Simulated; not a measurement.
# Rh2PbMn, ωPBEh: a self-consistent calculation at fixed positions

Program: an electronic-structure code (development build), plane waves with its own PAW datasets. The cell is strained, with displaced atoms. It was generated, and needn't be a real material.

## Input

Lengths are in Å, energies in eV and positions fractional. Keys for the starting density, mixing and convergence are left out.

```yaml
crystal:
  lattice:
    - [-0.001352, 3.164202, 3.170588]
    - [3.160205, 0.003041, 3.166196]
    - [3.175289, 3.174894, -0.012044]
  atoms:
    - { symbol: Rh, position: [0.193421, 0.321592, 0.247065], spin: 1.0 }
    - { symbol: Rh, position: [0.71776, 0.694267, 0.744853], spin: 1.0 }
    - { symbol: Pb, position: [0.521969, 0.518013, 0.472529], spin: 0.0 }
    - { symbol: Mn, position: [0.051929, 0.988822, 0.018984], spin: 4.5 }
kpoints:
  mp_grid: { grid: [3, 3, 3], shift: [0, 0, 0] }
magnetization:
  spin_polarized: true
scf:
  occupations: { method: gaussian, width: 0.0431 }
hamiltonian:
  pseudopotentials: { kind: paw }
  xc: wpbeh
basis:
  ecutwfc: 420
```

## Result

The hybrid ran on the mesh above. Its free energy and density were then corrected to a 5×5×5 mesh, by adding the change that a PBE run showed between the two meshes.

- Free energy: -28601.5595 eV per cell, -7150.3899 eV per atom (its zero depends on the PAW datasets)
- Valence electrons: 63
- k-points at the start of the run: 14
- Spin: collinear
- Total spin moment of the cell: about 5.1 μB

Electrons near each atom are the smooth valence density's integral over a sphere (radii in Å: Rh 1.40, Pb 1.40, Mn 1.40). The spheres may overlap, only waves up to 11 Å⁻¹ are summed, and the values aren't ionic charges. The spin moments are the program's own, from other spheres that don't overlap.

| Atom | Electrons | Spin moment, μB |
|---|---|---|
| Rh 1 | 16.54 | 0.37 |
| Rh 2 | 16.60 | 0.35 |
| Pb 3 | 12.46 | -0.01 |
| Mn 4 | 14.37 | 4.09 |

Long-wave Fourier components of the smooth valence density, as its integral over the cell times exp(-iG·r), in electrons:

| h k l | d, Å | Re | Im |
|---|---|---|---|
| 0 0 1 | 3.675 | 2.41 | -2.91 |
| 1 0 0 | 3.659 | 3.86 | -1.95 |
| 1 1 1 | 3.657 | 9.62 | -1.48 |
| 0 1 0 | 3.652 | -7.14 | 2.31 |
| 1 1 0 | 3.174 | -2.79 | -9.59 |
| 0 1 1 | 3.168 | -2.11 | 0.46 |
| 1 0 1 | 3.168 | -3.90 | -11.1 |
| 1 0 -1 | 2.248 | 28.4 | 0.68 |
| 1 1 2 | 2.245 | 26.8 | 0.64 |
| 0 1 -1 | 2.245 | 27.7 | -0.98 |
| 2 1 1 | 2.240 | 24.5 | 1.26 |
| 1 2 1 | 2.237 | 24.4 | -1.10 |
| 1 -1 0 | 2.235 | 26.0 | 1.17 |
| 1 1 -1 | 1.918 | -0.31 | -0.15 |

This state isn't known to be the ground state.
